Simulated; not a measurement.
# Eu2Au6B2, PBE: a self-consistent calculation at fixed positions

Program: an electronic-structure code (development build), plane waves with its own PAW datasets. The cell is disordered. It was generated, and needn't be a real material.

## Input

Lengths are in Å, energies in eV and positions fractional. Keys for the starting density, mixing and convergence are left out.

```yaml
crystal:
  lattice:
    - [5.262264, -0.634939, -0.061503]
    - [0.370343, 6.066363, -0.264975]
    - [-1.125364, 0.166854, 5.676076]
  atoms:
    - { symbol: Eu, position: [0.319304, 0.19874, 0.530384] }
    - { symbol: Eu, position: [0.806658, 0.875961, 0.565156] }
    - { symbol: Au, position: [0.035331, 0.460534, 0.141919] }
    - { symbol: Au, position: [0.322381, 0.825629, 0.151367] }
    - { symbol: Au, position: [0.562683, 0.535693, 0.962684] }
    - { symbol: Au, position: [0.296414, 0.677158, 0.577652] }
    - { symbol: Au, position: [0.853105, 0.396824, 0.630596] }
    - { symbol: Au, position: [0.783259, 0.943511, 0.06239] }
    - { symbol: B, position: [0.309491, 0.236552, 0.015848] }
    - { symbol: B, position: [0.643312, 0.237106, 0.234804] }
kpoints:
  mp_grid: { grid: [4, 3, 3], shift: [0.5, 0.5, 0.5] }
magnetization:
  spin_polarized: false
scf:
  occupations: { method: fermi_dirac }
  lower_state_search: "off"
hamiltonian:
  pseudopotentials: { kind: paw }
  xc: pbe
basis:
  ecutwfc: 420
```

## Result

- Free energy: -96726.3199 eV per cell, -9672.6320 eV per atom (its zero depends on the PAW datasets)
- Energy extrapolated to zero smearing: -96725.4806 eV per cell
- Valence electrons: 154
- k-points at the start of the run: 18
- Spin: not polarised

Electrons near each atom are the smooth valence density's integral over a sphere (radii in Å: Eu 1.40, Au 1.40, B 1.15). The spheres may overlap, only waves up to 11 Å⁻¹ are summed, and the values aren't ionic charges.

| Atom | Electrons |
|---|---|
| Eu 1 | 14.89 |
| Eu 2 | 14.87 |
| Au 3 | 18.00 |
| Au 4 | 18.01 |
| Au 5 | 18.16 |
| Au 6 | 18.03 |
| Au 7 | 17.91 |
| Au 8 | 17.97 |
| B 9 | 2.56 |
| B 10 | 2.60 |

Long-wave Fourier components of the smooth valence density, as its integral over the cell times exp(-iG·r), in electrons:

| h k l | d, Å | Re | Im |
|---|---|---|---|
| 0 1 0 | 6.068 | -14.7 | 16.7 |
| 0 0 1 | 5.658 | 1.26 | -3.29 |
| 1 0 0 | 5.174 | -1.11 | 1.33 |
| 1 0 -1 | 4.293 | 5.12 | 15.9 |
| 0 1 -1 | 4.221 | -10.1 | 19.6 |
| 1 -1 0 | 4.071 | -10.1 | 16.8 |
| 0 1 1 | 4.060 | 1.85 | -1.58 |
| 1 1 0 | 3.816 | 0.79 | -3.84 |
| 1 -1 -1 | 3.546 | -0.34 | -4.56 |
| 1 0 1 | 3.473 | -17.2 | 7.58 |
| 1 1 -1 | 3.465 | 3.14 | -12.6 |
| 1 -1 1 | 3.106 | 11.1 | 19.7 |
| 0 2 0 | 3.034 | 8.65 | 23.3 |
| 1 1 1 | 2.930 | 8.94 | 3.46 |

This state isn't known to be the ground state.
